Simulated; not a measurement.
# BaNi2Ga2, PBEsol: a self-consistent calculation at fixed positions

Program: an electronic-structure code (development build), plane waves with its own PAW datasets. The cell is a known structure type with other elements put in, then strained and with its atoms displaced. It was generated, and needn't be a real material.

## Input

Lengths are in Å, energies in eV and positions fractional. Keys for the starting density, mixing and convergence are left out.

```yaml
crystal:
  lattice:
    - [-0.066779, 4.346403, 0.046827]
    - [4.212097, -0.066779, 0.053768]
    - [2.001744, 2.078052, -5.683535]
  atoms:
    - { symbol: Ba, position: [0.998758, 0.9999, 0.992034] }
    - { symbol: Ni, position: [0.741238, 0.241135, 0.505793] }
    - { symbol: Ni, position: [0.254655, 0.745672, 0.494467] }
    - { symbol: Ga, position: [0.331799, 0.337176, 0.323053] }
    - { symbol: Ga, position: [0.649543, 0.642471, 0.657906] }
kpoints:
  mp_grid: { grid: [5, 5, 3], shift: [0.5, 0.0, 0.0] }
magnetization:
  spin_polarized: false
scf:
  occupations: { method: fermi_dirac, width: 0.0131 }
  lower_state_search: "off"
hamiltonian:
  pseudopotentials: { kind: paw }
  xc: pbesol
basis:
  ecutwfc: 420
```

## Result

- Free energy: -24960.3812 eV per cell, -4992.0762 eV per atom (its zero depends on the PAW datasets)
- Energy extrapolated to zero smearing: -24960.3799 eV per cell
- Valence electrons: 72
- k-points at the start of the run: 38
- Spin: not polarised

Electrons near each atom are the smooth valence density's integral over a sphere (radii in Å: Ba 1.40, Ni 1.38, Ga 1.40). The spheres may overlap, only waves up to 11 Å⁻¹ are summed, and the values aren't ionic charges.

| Atom | Electrons |
|---|---|
| Ba 1 | 7.37 |
| Ni 2 | 17.76 |
| Ni 3 | 17.74 |
| Ga 4 | 12.26 |
| Ga 5 | 12.39 |

Long-wave Fourier components of the smooth valence density, as its integral over the cell times exp(-iG·r), in electrons:

| h k l | d, Å | Re | Im |
|---|---|---|---|
| 0 0 1 | 5.731 | -37.5 | -0.30 |
| 1 0 0 | 4.092 | -7.33 | -0.64 |
| 1 0 1 | 4.033 | -4.12 | -0.83 |
| 0 1 0 | 3.985 | -6.29 | -0.74 |
| 0 1 1 | 3.919 | -2.97 | -0.80 |
| 1 -1 0 | 3.072 | -5.56 | 0.72 |
| 1 1 1 | 2.976 | -6.08 | 2.03 |
| 1 0 -1 | 2.901 | 23.0 | -0.13 |
| 0 1 -1 | 2.866 | 19.4 | -0.13 |
| 0 0 2 | 2.866 | 20.5 | -0.83 |
| 1 0 2 | 2.838 | 21.0 | 3.45 |
| 0 1 2 | 2.794 | 18.5 | 3.41 |
| 1 -1 1 | 2.711 | 20.7 | -1.03 |
| 1 -1 -1 | 2.704 | 19.5 | -0.24 |

This state isn't known to be the ground state.
